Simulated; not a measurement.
# ZnO4C4H4, PBEsol: a self-consistent calculation at fixed positions

Program: an electronic-structure code (development build), plane waves with its own PAW datasets. The cell is a slab in vacuum. It was generated, and needn't be a real material.

## Input

Lengths are in Å, energies in eV and positions fractional. Keys for the starting density, mixing and convergence are left out.

```yaml
crystal:
  lattice:
    - [6.234843, 0.0, 0.0]
    - [1.02721, 4.665334, 0.0]
    - [0.0, 0.0, 15.949379]
  atoms:
    - { symbol: Zn, position: [0.088474, 0.13777, 0.21347] }
    - { symbol: O, position: [0.881291, 0.989523, 0.268011] }
    - { symbol: O, position: [0.374818, 0.978954, 0.26427] }
    - { symbol: C, position: [0.629675, 0.403055, 0.047653] }
    - { symbol: C, position: [0.474221, 0.653201, 0.103974] }
    - { symbol: H, position: [0.698741, 0.283067, 0.08237] }
    - { symbol: H, position: [0.402383, 0.5579, 0.146182] }
    - { symbol: H, position: [0.513599, 0.318393, 0.012587] }
    - { symbol: H, position: [0.557174, 0.781993, 0.128204] }
    - { symbol: C, position: [0.890354, 0.739463, 0.271165] }
    - { symbol: C, position: [0.263025, 0.841977, 0.059956] }
    - { symbol: O, position: [0.012642, 0.564601, 0.218734] }
    - { symbol: O, position: [0.147476, 0.04411, 0.090516] }
kpoints:
  mp_grid: { grid: [3, 4, 1], shift: [0.0, 0.0, 0.0] }
magnetization:
  spin_polarized: false
scf:
  occupations: { method: fermi_dirac }
  lower_state_search: "off"
hamiltonian:
  pseudopotentials: { kind: paw }
  xc: pbesol
basis:
  ecutwfc: 420
```

## Result

- Free energy: -6558.5226 eV per cell, -504.5017 eV per atom (its zero depends on the PAW datasets)
- Energy extrapolated to zero smearing: -6558.3701 eV per cell
- Valence electrons: 56
- k-points at the start of the run: 7
- Spin: not polarised

Electrons near each atom are the smooth valence density's integral over a sphere (radii in Å: Zn 1.40, O 0.95, C 1.06, H 0.66). The spheres may overlap, only waves up to 11 Å⁻¹ are summed, and the values aren't ionic charges.

| Atom | Electrons |
|---|---|
| Zn 1 | 11.91 |
| O 2 | 6.06 |
| O 3 | 5.33 |
| C 4 | 4.40 |
| C 5 | 4.66 |
| H 6 | 1.25 |
| H 7 | 1.00 |
| H 8 | 0.90 |
| H 9 | 1.03 |
| C 10 | 5.32 |
| C 11 | 4.77 |
| O 12 | 5.84 |
| O 13 | 5.98 |

Long-wave Fourier components of the smooth valence density, as its integral over the cell times exp(-iG·r), in electrons:

| h k l | d, Å | Re | Im |
|---|---|---|---|
| 0 0 1 | 15.949 | 20.6 | -43.2 |
| 0 0 2 | 7.975 | -20.0 | -19.7 |
| 1 0 0 | 6.089 | 11.6 | -9.25 |
| 1 0 1 | 5.689 | -8.77 | -19.7 |
| 1 0 -1 | 5.689 | 5.26 | 8.37 |
| 0 0 3 | 5.316 | -4.02 | 10.1 |
| 1 0 2 | 4.840 | -24.7 | 0.41 |
| 1 0 -2 | 4.840 | -9.31 | 3.81 |
| 0 1 0 | 4.665 | 13.1 | -0.08 |
| 0 1 1 | 4.478 | 0.48 | -13.6 |
| 0 1 -1 | 4.478 | 0.24 | 11.5 |
| 1 1 0 | 4.160 | 6.03 | -14.6 |
| 0 1 2 | 4.027 | -12.0 | -0.37 |
| 0 1 -2 | 4.027 | -9.24 | 0.82 |

This state isn't known to be the ground state.
